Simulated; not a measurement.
# SrAu2, a composed functional: a self-consistent calculation at fixed positions

Program: an electronic-structure code (development build), plane waves with its own PAW datasets. The cell is a known structure type with other elements put in, then strained and with its atoms displaced. It was generated, and needn't be a real material.

## Input

Lengths are in Å, energies in eV and positions fractional. Keys for the starting density, mixing and convergence are left out.

```yaml
crystal:
  lattice:
    - [4.662522, -0.023937, 0.023588]
    - [-2.351991, 4.083838, -0.020697]
    - [0.020225, -0.008815, 3.970875]
  atoms:
    - { symbol: Sr, position: [0.001155, 0.036257, 0.952541] }
    - { symbol: Au, position: [0.36165, 0.678304, 0.478111] }
    - { symbol: Au, position: [0.649205, 0.326353, 0.489043] }
kpoints:
  mp_grid: { grid: [5, 5, 5], shift: [0.0, 0.5, 0.0] }
magnetization:
  spin_polarized: false
scf:
  occupations: { method: fermi_dirac }
  lower_state_search: "off"
hamiltonian:
  pseudopotentials: { kind: paw }
  xc: { exchange: { rpbe: 0.31, pbe: 0.69 }, correlation: pbe }
basis:
  ecutwfc: 420
```

## Result

- Free energy: -29855.8149 eV per cell, -9951.9383 eV per atom (its zero depends on the PAW datasets)
- Energy extrapolated to zero smearing: -29855.8001 eV per cell
- Valence electrons: 48
- k-points at the start of the run: 63
- Spin: not polarised

Electrons near each atom are the smooth valence density's integral over a sphere (radii in Å: Sr 1.40, Au 1.40). The spheres may overlap, only waves up to 11 Å⁻¹ are summed, and the values aren't ionic charges.

| Atom | Electrons |
|---|---|
| Sr 1 | 8.04 |
| Au 2 | 17.93 |
| Au 3 | 17.93 |

Long-wave Fourier components of the smooth valence density, as the integral over the cell of the density times exp(-iG·r), in electrons:

| h k l | d, Å | Re | Im |
|---|---|---|---|
| 0 1 0 | 4.072 | -6.95 | -1.22 |
| 1 -1 0 | 4.064 | -6.24 | 1.61 |
| 1 0 0 | 4.028 | -11.7 | 0.57 |
| 0 0 1 | 3.971 | -22.6 | -1.14 |
| 1 -1 1 | 2.856 | 13.9 | 2.99 |
| 0 1 -1 | 2.849 | 13.0 | -3.26 |
| 1 0 1 | 2.837 | 17.2 | 2.14 |
| 0 1 1 | 2.837 | 14.9 | 1.25 |
| 1 -1 -1 | 2.825 | 12.9 | -1.40 |
| 1 0 -1 | 2.819 | 18.2 | -3.23 |
| 1 -2 0 | 2.356 | 20.9 | 1.31 |
| 1 1 0 | 2.336 | 20.5 | -1.59 |
| 2 -1 0 | 2.331 | 20.4 | -0.26 |
| 0 2 0 | 2.036 | -6.53 | -0.82 |

This state isn't known to be the ground state.
